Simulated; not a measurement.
# S2CuSc, PBE: a self-consistent calculation at fixed positions

Program: an electronic-structure code (development build), plane waves with its own PAW datasets. The cell matches entry 1527295 of the Crystallography Open Database, at 1.034 times its volume per atom.

## Input

Lengths are in Å, energies in eV and positions fractional. Keys for the starting density, mixing and convergence are left out.

```yaml
crystal:
  lattice:
    - [1.887512, 3.269263, 0.0]
    - [-1.887512, 3.269263, 0.0]
    - [0.0, 0.0, 6.166151]
  atoms:
    - { symbol: S, position: [0.3333, 0.3334, 0.776] }
    - { symbol: S, position: [0.6667, 0.6666, 0.2542] }
    - { symbol: Cu, position: [0.3333, 0.3334, 0.4126] }
    - { symbol: Sc, position: [0.0, 0.0, 0.0] }
kpoints:
  mp_grid: { grid: [6, 6, 3], shift: [0.0, 0.0, 0.5] }
magnetization:
  spin_polarized: false
scf:
  occupations: { method: fermi_dirac }
  lower_state_search: "off"
hamiltonian:
  pseudopotentials: { kind: paw }
  xc: pbe
basis:
  ecutwfc: 420
```

## Result

- Free energy: -10570.2485 eV per cell, -2642.5621 eV per atom (its zero depends on the PAW datasets)
- Energy extrapolated to zero smearing: -10570.2480 eV per cell
- Valence electrons: 42
- k-points at the start of the run: 34
- Spin: not polarised

Electrons near each atom are the smooth valence density's integral over a sphere (radii in Å: S 1.32, Cu 1.40, Sc 1.40). The spheres may overlap, only waves up to 11 Å⁻¹ are summed, and the values aren't ionic charges.

| Atom | Electrons |
|---|---|
| S 1 | 5.45 |
| S 2 | 5.48 |
| Cu 3 | 18.65 |
| Sc 4 | 9.50 |

Long-wave Fourier components of the smooth valence density, as its integral over the cell times exp(-iG·r), in electrons:

| h k l | d, Å | Re | Im |
|---|---|---|---|
| 0 0 1 | 6.166 | -5.11 | -9.20 |
| 0 1 0 | 3.269 | -3.90 | -13.1 |
| 1 0 0 | 3.269 | -3.89 | -13.1 |
| 1 1 0 | 3.269 | -3.89 | 13.1 |
| 0 0 2 | 3.083 | 7.75 | 14.2 |
| 0 1 1 | 2.888 | 9.74 | 13.9 |
| 0 1 -1 | 2.888 | 14.2 | 6.40 |
| 1 0 1 | 2.888 | 9.74 | 13.9 |
| 1 0 -1 | 2.888 | 14.2 | 6.40 |
| 1 1 1 | 2.888 | 14.2 | -6.40 |
| 1 1 -1 | 2.888 | 9.74 | -13.9 |
| 0 1 2 | 2.243 | 13.1 | -10.7 |
| 0 1 -2 | 2.243 | -6.81 | 0.82 |
| 1 0 2 | 2.243 | 13.1 | -10.7 |

This state isn't known to be the ground state.
